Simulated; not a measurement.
# K3Au3Sb2, PBEsol with spin-orbit coupling: a self-consistent calculation at fixed positions

Program: an electronic-structure code (development build), plane waves with its own PAW datasets. The cell matches entry 1510504 of the Crystallography Open Database, at 1.014 times its volume per atom.

## Input

Lengths are in Å, energies in eV and positions fractional. Keys for the starting density, mixing and convergence are left out.

```yaml
crystal:
  lattice:
    - [3.11368392, 1.79768777, 7.20731922]
    - [-3.11368392, 1.79768777, 7.20731922]
    - [0.0, -3.59537554, 7.20731922]
  atoms:
    - { symbol: K, position: [0.5, 0.5, 0.5] }
    - { symbol: Au, position: [0.5, 0.5, 0.0] }
    - { symbol: Au, position: [0.0, 0.5, 0.5] }
    - { symbol: Au, position: [0.5, 0.0, 0.5] }
    - { symbol: Sb, position: [0.2423, 0.2423, 0.2423] }
    - { symbol: Sb, position: [0.7577, 0.7577, 0.7577] }
    - { symbol: K, position: [0.0807, 0.0807, 0.0807] }
    - { symbol: K, position: [0.9193, 0.9193, 0.9193] }
kpoints:
  mp_grid: { grid: [4, 4, 4], shift: [0.0, 0.0, 0.0] }
magnetization:
  noncollinear: true
  spin_orbit: true
scf:
  occupations: { method: fermi_dirac }
hamiltonian:
  pseudopotentials: { kind: paw_fr }
  xc: pbesol
basis:
  ecutwfc: 420
```

## Result

- Free energy: -56503.8249 eV per cell, -7062.9781 eV per atom (its zero depends on the PAW datasets)
- Energy extrapolated to zero smearing: -56503.8228 eV per cell
- Valence electrons: 114
- k-points at the start of the run: 13
- Spin: spinor wavefunctions, with every site's spin moment under 0.01 μB

Electrons near each atom are the smooth valence density's integral over a sphere (radii in Å: K 1.40, Au 1.40, Sb 1.40). The spheres may overlap, only waves up to 11 Å⁻¹ are summed, and the values aren't ionic charges.

| Atom | Electrons |
|---|---|
| K 1 | 7.79 |
| Au 2 | 17.84 |
| Au 3 | 17.84 |
| Au 4 | 17.84 |
| Sb 5 | 13.24 |
| Sb 6 | 13.24 |
| K 7 | 7.84 |
| K 8 | 7.84 |

Long-wave Fourier components of the smooth valence density, as its integral over the cell times exp(-iG·r), in electrons:

| h k l | d, Å | Re | Im |
|---|---|---|---|
| 1 1 1 | 7.207 | 41.3 | 0.00 |
| 0 0 1 | 5.233 | -9.54 | 0.00 |
| 0 1 0 | 5.233 | -9.54 | 0.00 |
| 1 0 0 | 5.233 | -9.54 | 0.00 |
| 0 1 1 | 4.826 | -25.4 | 0.00 |
| 1 0 1 | 4.826 | -25.4 | 0.00 |
| 1 1 0 | 4.826 | -25.4 | 0.00 |
| 1 1 2 | 3.818 | 7.47 | 0.00 |
| 1 2 1 | 3.818 | 7.47 | 0.00 |
| 2 1 1 | 3.818 | 7.47 | 0.00 |
| 2 2 2 | 3.604 | 14.9 | 0.00 |
| 1 2 2 | 3.374 | -22.6 | 0.00 |
| 2 1 2 | 3.374 | -22.6 | 0.00 |
| 2 2 1 | 3.374 | -22.6 | 0.00 |

This state isn't known to be the ground state.
